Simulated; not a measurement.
# TiNiO3, r2SCAN: a self-consistent calculation at fixed positions

Program: an electronic-structure code (development build), plane waves with its own PAW datasets. The cell is a known structure type with other elements put in, at an estimated volume. It was generated, and needn't be a real material.

## Input

Lengths are in Å, energies in eV and positions fractional. Keys for the starting density, mixing and convergence are left out.

```yaml
crystal:
  lattice:
    - [-3.42015753, 0.0, 0.0]
    - [0.0, -2.43643656, 2.44506763]
    - [0.0, 2.43643656, 2.44506763]
  atoms:
    - { symbol: Ti, position: [0.0, 0.0, 0.0] }
    - { symbol: Ni, position: [0.5, 0.517, 0.517] }
    - { symbol: O, position: [0.0, 0.489, 0.489] }
    - { symbol: O, position: [0.5, 0.99233, 0.50453] }
    - { symbol: O, position: [0.5, 0.50453, 0.99233] }
kpoints:
  mp_grid: { grid: [5, 5, 5], shift: [0.5, 0.0, 0.0] }
magnetization:
  spin_polarized: false
scf:
  occupations: { method: gaussian, width: 0.0127 }
  lower_state_search: "off"
hamiltonian:
  pseudopotentials: { kind: paw }
  xc: r2scan
basis:
  ecutwfc: 500
```

## Result

- Free energy: -10052.6927 eV per cell, -2010.5385 eV per atom (its zero depends on the PAW datasets)
- Energy extrapolated to zero smearing: -10052.6924 eV per cell
- Valence electrons: 48
- k-points at the start of the run: 27
- Spin: not polarised

Electrons near each atom are the smooth valence density's integral over a sphere (radii in Å: Ti 1.40, Ni 1.38, O 0.95). The spheres may overlap, only waves up to 11 Å⁻¹ are summed, and the values aren't ionic charges.

| Atom | Electrons |
|---|---|
| Ti 1 | 10.52 |
| Ni 2 | 21.63 |
| O 3 | 5.94 |
| O 4 | 5.95 |
| O 5 | 5.95 |

Long-wave Fourier components of the smooth valence density, as the integral over the cell of the density times exp(-iG·r), in electrons:

| h k l | d, Å | Re | Im |
|---|---|---|---|
| 0 0 1 | 3.452 | -11.1 | 1.55 |
| 0 1 0 | 3.452 | -11.1 | 1.55 |
| 1 0 0 | 3.420 | -11.2 | 0.00 |
| 0 1 1 | 2.445 | 13.9 | -2.18 |
| 0 1 -1 | 2.436 | 14.2 | 0.00 |
| 1 0 1 | 2.429 | 14.1 | -1.85 |
| 1 0 -1 | 2.429 | 14.1 | 1.85 |
| 1 1 0 | 2.429 | 14.1 | -1.85 |
| 1 -1 0 | 2.429 | 14.1 | 1.85 |
| 1 1 1 | 1.989 | 3.66 | 2.77 |
| 1 -1 -1 | 1.989 | 3.66 | -2.77 |
| 1 1 -1 | 1.984 | 3.41 | 0.00 |
| 1 -1 1 | 1.984 | 3.41 | 0.00 |
| 0 0 2 | 1.726 | 20.2 | -1.51 |

This state isn't known to be the ground state. Spin polarisation was switched off, and a magnetic state may lie much lower.
